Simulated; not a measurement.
# Cu2S4, a composed functional: a self-consistent calculation at fixed positions

Program: an electronic-structure code (development build), plane waves with its own PAW datasets. The cell is a known structure type with other elements put in, at an estimated volume. It was generated, and needn't be a real material.

## Input

Lengths are in Å, energies in eV and positions fractional. Keys for the starting density, mixing and convergence are left out.

```yaml
crystal:
  lattice:
    - [4.72667189, 0.0, 0.0]
    - [0.0, 5.82613112, 0.0]
    - [0.0, 0.0, 3.52224144]
  atoms:
    - { symbol: Cu, position: [0.0, 0.0, 0.0] }
    - { symbol: Cu, position: [0.5, 0.5, 0.5] }
    - { symbol: S, position: [0.8165, 0.6151, 0.0] }
    - { symbol: S, position: [0.1835, 0.3849, 0.0] }
    - { symbol: S, position: [0.3165, 0.8849, 0.5] }
    - { symbol: S, position: [0.6835, 0.1151, 0.5] }
kpoints:
  mp_grid: { grid: [4, 3, 5], shift: [0.5, 0.0, 0.0] }
magnetization:
  spin_polarized: false
scf:
  occupations: { method: fermi_dirac }
  lower_state_search: "off"
hamiltonian:
  pseudopotentials: { kind: paw }
  xc:
    exchange: { pbe: { weight: 1.0, kappa: 0.791, mu: 0.1972 } }
    correlation: { pbe: { weight: 1.0, beta: 0.0597 } }
basis:
  ecutwfc: 420
```

## Result

- Free energy: -16828.5888 eV per cell, -2804.7648 eV per atom (its zero depends on the PAW datasets)
- Energy extrapolated to zero smearing: -16828.5391 eV per cell
- Valence electrons: 62
- k-points at the start of the run: 12
- Spin: not polarised

Electrons near each atom are the smooth valence density's integral over a sphere (radii in Å: Cu 1.40, S 1.32). The spheres may overlap, only waves up to 11 Å⁻¹ are summed, and the values aren't ionic charges.

| Atom | Electrons |
|---|---|
| Cu 1 | 18.70 |
| Cu 2 | 18.70 |
| S 3 | 5.34 |
| S 4 | 5.34 |
| S 5 | 5.34 |
| S 6 | 5.34 |

Long-wave Fourier components of the smooth valence density, as its integral over the cell times exp(-iG·r), in electrons:

| h k l | d, Å | Re | Im |
|---|---|---|---|
| 1 1 0 | 3.671 | 27.3 | 0.00 |
| 1 -1 0 | 3.671 | 27.3 | 0.00 |
| 0 1 1 | 3.014 | 21.5 | 0.00 |
| 0 1 -1 | 3.014 | 21.5 | 0.00 |
| 0 2 0 | 2.913 | 29.9 | 0.00 |
| 1 0 1 | 2.824 | 31.9 | 0.00 |
| 1 0 -1 | 2.824 | 31.9 | 0.00 |
| 1 1 1 | 2.541 | -4.29 | 0.00 |
| 1 1 -1 | 2.541 | -4.29 | 0.00 |
| 1 -1 1 | 2.541 | 4.29 | 0.00 |
| 1 -1 -1 | 2.541 | 4.29 | 0.00 |
| 1 2 0 | 2.480 | 6.30 | 0.00 |
| 1 -2 0 | 2.480 | -6.30 | 0.00 |
| 2 0 0 | 2.363 | 21.3 | 0.00 |

This state isn't known to be the ground state.
